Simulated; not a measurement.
# In2O6As2, PBE0: a self-consistent calculation at fixed positions

Program: an electronic-structure code (development build), plane waves with its own PAW datasets. The cell is a known structure type with other elements put in, at an estimated volume. It was generated, and needn't be a real material.

## Input

Lengths are in Å, energies in eV and positions fractional. Keys for the starting density, mixing and convergence are left out.

```yaml
crystal:
  lattice:
    - [2.591155, 4.488007, 0.0]
    - [-2.591155, 4.488007, 0.0]
    - [-2.591155, 1.495999, 5.530864]
  atoms:
    - { symbol: In, position: [0.0, 0.0, 0.0] }
    - { symbol: In, position: [0.5, 0.0, 0.5] }
    - { symbol: O, position: [0.9638, 0.7862, 0.75] }
    - { symbol: O, position: [0.25, 0.2138, 0.75] }
    - { symbol: O, position: [0.5362, 0.5, 0.75] }
    - { symbol: O, position: [0.0362, 0.2138, 0.25] }
    - { symbol: O, position: [0.75, 0.7862, 0.25] }
    - { symbol: O, position: [0.4638, 0.5, 0.25] }
    - { symbol: As, position: [0.25, 0.5, 0.75] }
    - { symbol: As, position: [0.75, 0.5, 0.25] }
kpoints:
  mp_grid: { grid: [3, 3, 2], shift: [0, 0, 0] }
magnetization:
  spin_polarized: false
scf:
  occupations: { method: methfessel_paxton, width: 0.041 }
hamiltonian:
  pseudopotentials: { kind: paw }
  xc: pbe0
basis:
  ecutwfc: 420
```

## Result

The hybrid ran on the mesh above. Its free energy and density were then corrected to a 4×5×3 mesh, by adding the change that a PBE run showed between the two meshes.

- Free energy: -24303.4019 eV per cell, -2430.3402 eV per atom (its zero depends on the PAW datasets)
- Valence electrons: 92
- k-points at the start of the run: 8
- Spin: not polarised

Electrons near each atom are the smooth valence density's integral over a sphere (radii in Å: In 1.40, O 0.95, As 1.40). The spheres may overlap, only waves up to 11 Å⁻¹ are summed, and the values aren't ionic charges.

| Atom | Electrons |
|---|---|
| In 1 | 11.60 |
| In 2 | 11.60 |
| O 3 | 6.11 |
| O 4 | 6.11 |
| O 5 | 6.11 |
| O 6 | 6.11 |
| O 7 | 6.11 |
| O 8 | 6.11 |
| As 9 | 18.89 |
| As 10 | 18.89 |

Long-wave Fourier components of the smooth valence density, as its integral over the cell times exp(-iG·r), in electrons:

| h k l | d, Å | Re | Im |
|---|---|---|---|
| 1 0 -1 | 3.947 | -9.77 | 0.00 |
| 1 1 1 | 3.947 | -9.77 | 0.00 |
| 0 1 0 | 3.947 | -9.77 | 0.00 |
| 1 0 1 | 3.046 | 40.3 | 0.00 |
| 0 1 2 | 3.046 | 40.3 | 0.00 |
| 1 1 -1 | 3.046 | 40.3 | 0.00 |
| 0 0 2 | 2.765 | -30.3 | 0.00 |
| 1 -1 -1 | 2.591 | 20.0 | 0.00 |
| 2 1 0 | 2.591 | 20.0 | 0.00 |
| 1 2 1 | 2.591 | 20.0 | 0.00 |
| 1 -1 0 | 2.346 | 17.7 | 0.00 |
| 1 -1 -2 | 2.346 | -17.7 | 0.00 |
| 2 1 1 | 2.346 | -17.7 | 0.00 |
| 2 1 -1 | 2.346 | 17.7 | 0.00 |

This state isn't known to be the ground state.
